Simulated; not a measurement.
# Ba2PdO3, a composed functional: a self-consistent calculation at fixed positions

Program: an electronic-structure code (development build), plane waves with its own PAW datasets. The cell matches entry 1000071 of the Crystallography Open Database, at 1.046 times its volume per atom.

## Input

Lengths are in Å, energies in eV and positions fractional. Keys for the starting density, mixing and convergence are left out.

```yaml
crystal:
  lattice:
    - [0.0, 0.0, 3.894026]
    - [0.0, -4.141501, 0.0]
    - [6.768005, 2.070751, -1.947013]
  atoms:
    - { symbol: Ba, position: [0.3539, 0.3539, 0.7078] }
    - { symbol: Ba, position: [0.6461, 0.6461, 0.2922] }
    - { symbol: Pd, position: [0.0, 0.0, 0.0] }
    - { symbol: O, position: [0.0, 0.5, 0.0] }
    - { symbol: O, position: [0.1519, 0.1519, 0.3038] }
    - { symbol: O, position: [0.8481, 0.8481, 0.6962] }
kpoints:
  mp_grid: { grid: [5, 5, 3], shift: [0.5, 0.0, 0.5] }
magnetization:
  spin_polarized: false
scf:
  occupations: { method: fermi_dirac }
  lower_state_search: "off"
hamiltonian:
  pseudopotentials: { kind: paw }
  xc:
    exchange: { pbe: { weight: 1.0, kappa: 0.592, mu: 0.2744 } }
    correlation: lda
basis:
  ecutwfc: 420
```

## Result

- Free energy: -20909.7499 eV per cell, -3484.9583 eV per atom (its zero depends on the PAW datasets)
- Energy extrapolated to zero smearing: -20909.7340 eV per cell
- Valence electrons: 56
- k-points at the start of the run: 38
- Spin: not polarised

Electrons near each atom are the smooth valence density's integral over a sphere (radii in Å: Ba 1.40, Pd 1.40, O 0.95). The spheres may overlap, only waves up to 11 Å⁻¹ are summed, and the values aren't ionic charges.

| Atom | Electrons |
|---|---|
| Ba 1 | 7.42 |
| Ba 2 | 7.42 |
| Pd 3 | 17.48 |
| O 4 | 5.68 |
| O 5 | 5.64 |
| O 6 | 5.64 |

Long-wave Fourier components of the smooth valence density, as its integral over the cell times exp(-iG·r), in electrons:

| h k l | d, Å | Re | Im |
|---|---|---|---|
| 0 0 1 | 6.768 | 14.2 | 0.00 |
| 0 1 0 | 3.960 | 8.32 | 0.00 |
| 0 1 -1 | 3.960 | 8.32 | 0.00 |
| 1 0 0 | 3.742 | 18.5 | 0.00 |
| 1 0 -1 | 3.742 | 18.5 | 0.00 |
| 0 0 2 | 3.384 | 2.44 | 0.00 |
| 0 1 1 | 3.051 | 4.86 | 0.00 |
| 0 1 -2 | 3.051 | 4.86 | 0.00 |
| 1 0 1 | 2.948 | 13.3 | 0.00 |
| 1 0 -2 | 2.948 | 13.3 | 0.00 |
| 1 -1 0 | 2.837 | 21.7 | 0.00 |
| 1 1 -1 | 2.837 | 21.7 | 0.00 |
| 1 1 0 | 2.616 | 1.96 | 0.00 |
| 1 1 -2 | 2.616 | 1.96 | 0.00 |

This state isn't known to be the ground state.
